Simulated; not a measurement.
# Ge2CaTl2, PBE: a self-consistent calculation at fixed positions

Program: an electronic-structure code (development build), plane waves with its own PAW datasets. The cell is a known structure type with other elements put in, then strained and with its atoms displaced. It was generated, and needn't be a real material.

## Input

Lengths are in Å, energies in eV and positions fractional. Keys for the starting density, mixing and convergence are left out.

```yaml
crystal:
  lattice:
    - [-0.117452, 4.521367, 0.013565]
    - [4.429314, -0.117452, -0.020088]
    - [2.181816, 2.184477, -6.013652]
  atoms:
    - { symbol: Ge, position: [0.392704, 0.354634, 0.256436] }
    - { symbol: Ge, position: [0.606232, 0.635537, 0.773532] }
    - { symbol: Ca, position: [0.012351, 0.025358, 0.005796] }
    - { symbol: Tl, position: [0.779413, 0.260221, 0.506619] }
    - { symbol: Tl, position: [0.262187, 0.766139, 0.496833] }
kpoints:
  mp_grid: { grid: [4, 4, 3], shift: [0.5, 0.0, 0.5] }
magnetization:
  spin_polarized: false
scf:
  occupations: { method: gaussian, width: 0.0157 }
  lower_state_search: "off"
hamiltonian:
  pseudopotentials: { kind: paw }
  xc: pbe
basis:
  ecutwfc: 420
```

## Result

- Free energy: -33293.9062 eV per cell, -6658.7812 eV per atom (its zero depends on the PAW datasets)
- Energy extrapolated to zero smearing: -33293.9062 eV per cell
- Valence electrons: 64
- k-points at the start of the run: 24
- Spin: not polarised

Electrons near each atom are the smooth valence density's integral over a sphere (radii in Å: Ge 1.40, Ca 1.40, Tl 1.40). The spheres may overlap, only waves up to 11 Å⁻¹ are summed, and the values aren't ionic charges.

| Atom | Electrons |
|---|---|
| Ge 1 | 13.00 |
| Ge 2 | 12.89 |
| Ca 3 | 8.31 |
| Tl 4 | 11.51 |
| Tl 5 | 11.53 |

Long-wave Fourier components of the smooth valence density, as its integral over the cell times exp(-iG·r), in electrons:

| h k l | d, Å | Re | Im |
|---|---|---|---|
| 0 0 1 | 6.010 | -12.2 | -0.18 |
| 1 0 0 | 4.236 | -9.90 | -0.74 |
| 1 0 1 | 4.220 | -9.63 | 0.79 |
| 0 1 1 | 4.164 | -11.2 | -0.23 |
| 0 1 0 | 4.141 | -7.24 | -1.59 |
| 1 -1 0 | 3.247 | 10.7 | 0.65 |
| 1 1 1 | 3.081 | 11.1 | 0.47 |
| 1 0 -1 | 3.006 | 16.4 | 0.88 |
| 0 0 2 | 3.005 | 0.46 | 2.91 |
| 1 0 2 | 2.989 | 20.6 | -3.60 |
| 0 1 2 | 2.983 | 15.2 | -2.88 |
| 0 1 -1 | 2.957 | 18.8 | 1.12 |
| 1 -1 -1 | 2.869 | 23.4 | 0.48 |
| 1 -1 1 | 2.845 | 15.3 | -0.17 |

This state isn't known to be the ground state.
